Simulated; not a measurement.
# NaBiCs2P6, PBE: a self-consistent calculation at fixed positions

Program: an electronic-structure code (development build), plane waves with its own PAW datasets. The cell is a known structure type with other elements put in, at an estimated volume. It was generated, and needn't be a real material.

## Input

Lengths are in Å, energies in eV and positions fractional. Keys for the starting density, mixing and convergence are left out.

```yaml
crystal:
  lattice:
    - [0.0, 5.045439, 5.045439]
    - [5.045439, 0.0, 5.045439]
    - [5.045439, 5.045439, 0.0]
  atoms:
    - { symbol: Na, position: [0.0, 0.0, 0.0] }
    - { symbol: Bi, position: [0.5, 0.5, 0.5] }
    - { symbol: Cs, position: [0.25, 0.25, 0.25] }
    - { symbol: Cs, position: [0.75, 0.75, 0.75] }
    - { symbol: P, position: [0.7477, 0.2523, 0.2523] }
    - { symbol: P, position: [0.2523, 0.7477, 0.2523] }
    - { symbol: P, position: [0.2523, 0.7477, 0.7477] }
    - { symbol: P, position: [0.7477, 0.2523, 0.7477] }
    - { symbol: P, position: [0.2523, 0.2523, 0.7477] }
    - { symbol: P, position: [0.7477, 0.7477, 0.2523] }
kpoints:
  mp_grid: { grid: [3, 3, 3], shift: [0.0, 0.0, 0.0] }
magnetization:
  spin_polarized: false
scf:
  occupations: { method: fermi_dirac }
  lower_state_search: "off"
hamiltonian:
  pseudopotentials: { kind: paw }
  xc: pbe
total_charge: 2
basis:
  ecutwfc: 420
```

## Result

- Free energy: -29762.0210 eV per cell, -2976.2021 eV per atom (its zero depends on the PAW datasets)
- Energy extrapolated to zero smearing: -29761.9032 eV per cell
- Valence electrons: 70
- k-points at the start of the run: 4
- Spin: not polarised

Electrons near each atom are the smooth valence density's integral over a sphere (radii in Å: Na 1.40, Bi 1.40, Cs 1.40, P 1.39). The spheres may overlap, only waves up to 11 Å⁻¹ are summed, and the values aren't ionic charges.

| Atom | Electrons |
|---|---|
| Na 1 | 8.71 |
| Bi 2 | 13.15 |
| Cs 3 | 6.67 |
| Cs 4 | 6.67 |
| P 5 | 4.01 |
| P 6 | 4.01 |
| P 7 | 4.01 |
| P 8 | 4.01 |
| P 9 | 4.01 |
| P 10 | 4.01 |

Long-wave Fourier components of the smooth valence density, as its integral over the cell times exp(-iG·r), in electrons:

| h k l | d, Å | Re | Im |
|---|---|---|---|
| 0 0 1 | 5.826 | -4.46 | 0.00 |
| 0 1 0 | 5.826 | -4.46 | 0.00 |
| 1 0 0 | 5.826 | -4.46 | 0.00 |
| 1 1 1 | 5.826 | -4.46 | 0.00 |
| 0 1 1 | 5.045 | 14.3 | 0.00 |
| 1 0 1 | 5.045 | 14.3 | 0.00 |
| 1 1 0 | 5.045 | 14.3 | 0.00 |
| 0 1 -1 | 3.568 | 19.7 | 0.00 |
| 1 0 -1 | 3.568 | 19.7 | 0.00 |
| 1 1 2 | 3.568 | 19.7 | 0.00 |
| 1 2 1 | 3.568 | 19.7 | 0.00 |
| 1 -1 0 | 3.568 | 19.7 | 0.00 |
| 2 1 1 | 3.568 | 19.7 | 0.00 |
| 0 1 2 | 3.042 | -1.25 | 0.00 |

This state isn't known to be the ground state.
